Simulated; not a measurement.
# GeRhMn, r2SCAN: a self-consistent calculation at fixed positions

Program: an electronic-structure code (development build), plane waves with its own PAW datasets. The cell is a known structure type with other elements put in, then strained and with its atoms displaced. It was generated, and needn't be a real material.

## Input

Lengths are in Å, energies in eV and positions fractional. Keys for the starting density, mixing and convergence are left out.

```yaml
crystal:
  lattice:
    - [0.044268, 2.967408, 3.028753]
    - [2.836604, 0.009875, 3.063145]
    - [2.811327, 2.976524, 0.035152]
  atoms:
    - { symbol: Ge, position: [0.968587, 0.006718, 0.944259] }
    - { symbol: Rh, position: [0.224356, 0.303822, 0.288011] }
    - { symbol: Mn, position: [0.508595, 0.484077, 0.520645] }
kpoints:
  mp_grid: { grid: [5, 5, 5], shift: [0.5, 0.0, 0.0] }
magnetization:
  spin_polarized: false
scf:
  occupations: { method: fermi_dirac, width: 0.0895 }
  lower_state_search: "off"
hamiltonian:
  pseudopotentials: { kind: paw }
  xc: r2scan
basis:
  ecutwfc: 500
```

## Result

- Free energy: -14620.5111 eV per cell, -4873.5037 eV per atom (its zero depends on the PAW datasets)
- Energy extrapolated to zero smearing: -14620.4348 eV per cell
- Valence electrons: 46
- k-points at the start of the run: 63
- Spin: not polarised

Electrons near each atom are the smooth valence density's integral over a sphere (radii in Å: Ge 1.40, Rh 1.40, Mn 1.40). The spheres may overlap, only waves up to 11 Å⁻¹ are summed, and the values aren't ionic charges.

| Atom | Electrons |
|---|---|
| Ge 1 | 13.25 |
| Rh 2 | 16.62 |
| Mn 3 | 14.52 |

Long-wave Fourier components of the smooth valence density, as the integral over the cell of the density times exp(-iG·r), in electrons:

| h k l | d, Å | Re | Im |
|---|---|---|---|
| 1 1 1 | 3.416 | 2.74 | 16.8 |
| 0 1 0 | 3.400 | -4.71 | -12.7 |
| 0 0 1 | 3.361 | -4.15 | -6.36 |
| 1 0 0 | 3.346 | 0.88 | -8.89 |
| 1 1 0 | 3.028 | 9.38 | 3.88 |
| 1 0 1 | 2.967 | 7.72 | 3.92 |
| 0 1 1 | 2.801 | 10.3 | 8.02 |
| 2 1 1 | 2.119 | 20.7 | 2.04 |
| 0 1 -1 | 2.119 | 21.9 | -1.79 |
| 1 2 1 | 2.081 | 19.7 | -1.29 |
| 1 1 2 | 2.044 | 17.7 | -0.19 |
| 1 0 -1 | 2.032 | 21.0 | 2.10 |
| 1 -1 0 | 2.030 | 20.5 | 3.81 |
| 2 2 1 | 1.823 | -4.62 | -0.18 |

This state isn't known to be the ground state. Spin polarisation was switched off, and a magnetic state may lie much lower.
